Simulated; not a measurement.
# Se4I4As4, a composed functional: a self-consistent calculation at fixed positions

Program: an electronic-structure code (development build), plane waves with its own PAW datasets. The cell is a slab in vacuum. It was generated, and needn't be a real material.

## Input

Lengths are in Å, energies in eV and positions fractional. Keys for the starting density, mixing and convergence are left out.

```yaml
crystal:
  lattice:
    - [8.711115, 0.0, 0.0]
    - [-0.772832, -9.594954, 0.0]
    - [0.0, 0.0, 20.20740805]
  atoms:
    - { symbol: Se, position: [0.093772, 0.175409, 0.56019539] }
    - { symbol: Se, position: [0.399457, 0.307921, 0.45812303] }
    - { symbol: Se, position: [0.893502, 0.810543, 0.54251357] }
    - { symbol: Se, position: [0.593479, 0.679399, 0.4405286] }
    - { symbol: I, position: [0.27039, 0.910039, 0.44481637] }
    - { symbol: I, position: [0.23041, 0.579636, 0.55256006] }
    - { symbol: I, position: [0.722162, 0.0754, 0.44986067] }
    - { symbol: I, position: [0.768842, 0.409077, 0.55257664] }
    - { symbol: As, position: [0.350656, 0.1255, 0.57936218] }
    - { symbol: As, position: [0.134854, 0.356891, 0.47994784] }
    - { symbol: As, position: [0.628944, 0.855096, 0.5257675] }
    - { symbol: As, position: [0.860841, 0.637629, 0.42063782] }
kpoints:
  mp_grid: { grid: [2, 2, 1], shift: [0.5, 0.0, 0.0] }
magnetization:
  spin_polarized: false
scf:
  occupations: { method: cold, width: 0.154 }
  lower_state_search: "off"
hamiltonian:
  pseudopotentials: { kind: paw }
  xc: { exchange: r2scan, correlation: pbe }
efield:
  axis: 3
  dipole_correction: true
basis:
  ecutwfc: 500
```

## Result

- Free energy: -71471.6410 eV per cell, -5955.9701 eV per atom (its zero depends on the PAW datasets)
- Energy extrapolated to zero smearing: -71471.6431 eV per cell
- Valence electrons: 192
- k-points at the start of the run: 2
- Spin: not polarised

Electrons near each atom are the smooth valence density's integral over a sphere (radii in Å: Se 1.40, I 1.40, As 1.40). The spheres may overlap, only waves up to 11 Å⁻¹ are summed, and the values aren't ionic charges.

| Atom | Electrons |
|---|---|
| Se 1 | 15.00 |
| Se 2 | 14.79 |
| Se 3 | 14.82 |
| Se 4 | 14.94 |
| I 5 | 15.00 |
| I 6 | 15.04 |
| I 7 | 15.04 |
| I 8 | 15.00 |
| As 9 | 13.59 |
| As 10 | 13.88 |
| As 11 | 13.88 |
| As 12 | 13.54 |

Long-wave Fourier components of the smooth valence density, as the integral over the cell of the density times exp(-iG·r), in electrons:

| h k l | d, Å | Re | Im |
|---|---|---|---|
| 0 0 1 | 20.207 | -179 | 0.64 |
| 0 0 2 | 10.104 | 143 | -1.17 |
| 0 1 0 | 9.595 | 1.49 | 1.19 |
| 1 0 0 | 8.683 | -1.01 | -0.58 |
| 0 1 1 | 8.668 | 8.96 | 0.34 |
| 0 1 -1 | 8.668 | -11.5 | -2.21 |
| 1 0 1 | 7.978 | 9.18 | 7.83 |
| 1 0 -1 | 7.978 | -7.19 | -7.03 |
| 0 1 2 | 6.958 | -15.9 | -1.49 |
| 0 1 -2 | 6.958 | 17.2 | 1.99 |
| 0 0 3 | 6.736 | -92.9 | 1.52 |
| 1 -1 0 | 6.712 | 21.6 | 0.34 |
| 1 0 2 | 6.585 | -14.2 | -14.3 |
| 1 0 -2 | 6.585 | 12.3 | 14.4 |

This state isn't known to be the ground state.
